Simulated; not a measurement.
# PtCs2Cl6, PBE: a self-consistent calculation at fixed positions

Program: an electronic-structure code (development build), plane waves with its own PAW datasets. The cell is strained, with displaced atoms. It was generated, and needn't be a real material.

## Input

Lengths are in Å, energies in eV and positions fractional. Keys for the starting density, mixing and convergence are left out.

```yaml
crystal:
  lattice:
    - [-0.010624, 5.142991, 5.079612]
    - [4.981873, 0.043126, 5.025862]
    - [5.027905, 5.135272, -0.002906]
  atoms:
    - { symbol: Pt, position: [0.989494, 0.961612, 0.009058] }
    - { symbol: Cs, position: [0.23046, 0.270852, 0.249604] }
    - { symbol: Cs, position: [0.747941, 0.774996, 0.715149] }
    - { symbol: Cl, position: [0.768944, 0.224519, 0.192342] }
    - { symbol: Cl, position: [0.252429, 0.768734, 0.192164] }
    - { symbol: Cl, position: [0.260577, 0.767439, 0.745725] }
    - { symbol: Cl, position: [0.763959, 0.220538, 0.771643] }
    - { symbol: Cl, position: [0.227076, 0.234768, 0.799409] }
    - { symbol: Cl, position: [0.761898, 0.773719, 0.228704] }
kpoints:
  mp_grid: { grid: [3, 3, 3], shift: [0.0, 0.5, 0.0] }
magnetization:
  spin_polarized: false
scf:
  occupations: { method: methfessel_paxton, width: 0.2152 }
  lower_state_search: "off"
hamiltonian:
  pseudopotentials: { kind: paw }
  xc: pbe
basis:
  ecutwfc: 420
```

## Result

- Free energy: -30351.5752 eV per cell, -3372.3972 eV per atom (its zero depends on the PAW datasets)
- Energy extrapolated to zero smearing: -30351.5752 eV per cell
- Valence electrons: 78
- k-points at the start of the run: 14
- Spin: not polarised

Electrons near each atom are the smooth valence density's integral over a sphere (radii in Å: Pt 1.40, Cs 1.40, Cl 1.28). The spheres may overlap, only waves up to 11 Å⁻¹ are summed, and the values aren't ionic charges.

| Atom | Electrons |
|---|---|
| Pt 1 | 17.31 |
| Cs 2 | 6.70 |
| Cs 3 | 6.70 |
| Cl 4 | 6.29 |
| Cl 5 | 6.25 |
| Cl 6 | 6.25 |
| Cl 7 | 6.21 |
| Cl 8 | 6.16 |
| Cl 9 | 6.44 |

Long-wave Fourier components of the smooth valence density, as the integral over the cell of the density times exp(-iG·r), in electrons:

| h k l | d, Å | Re | Im |
|---|---|---|---|
| 1 0 0 | 5.871 | 18.1 | 0.95 |
| 0 0 1 | 5.859 | 21.4 | -0.44 |
| 1 1 1 | 5.853 | 20.3 | 4.29 |
| 0 1 0 | 5.788 | 19.8 | 3.60 |
| 1 0 1 | 5.117 | 14.4 | -2.12 |
| 1 1 0 | 5.054 | 13.4 | 4.35 |
| 0 1 1 | 5.010 | 14.1 | 1.11 |
| 2 1 1 | 3.614 | 11.0 | 5.02 |
| 1 1 2 | 3.593 | 13.0 | -2.04 |
| 1 0 -1 | 3.578 | 12.1 | 1.24 |
| 0 1 -1 | 3.578 | 11.9 | 0.29 |
| 1 -1 0 | 3.567 | 11.5 | 1.81 |
| 1 2 1 | 3.538 | 10.8 | 5.72 |
| 2 1 2 | 3.088 | 9.17 | 2.97 |

This state isn't known to be the ground state.
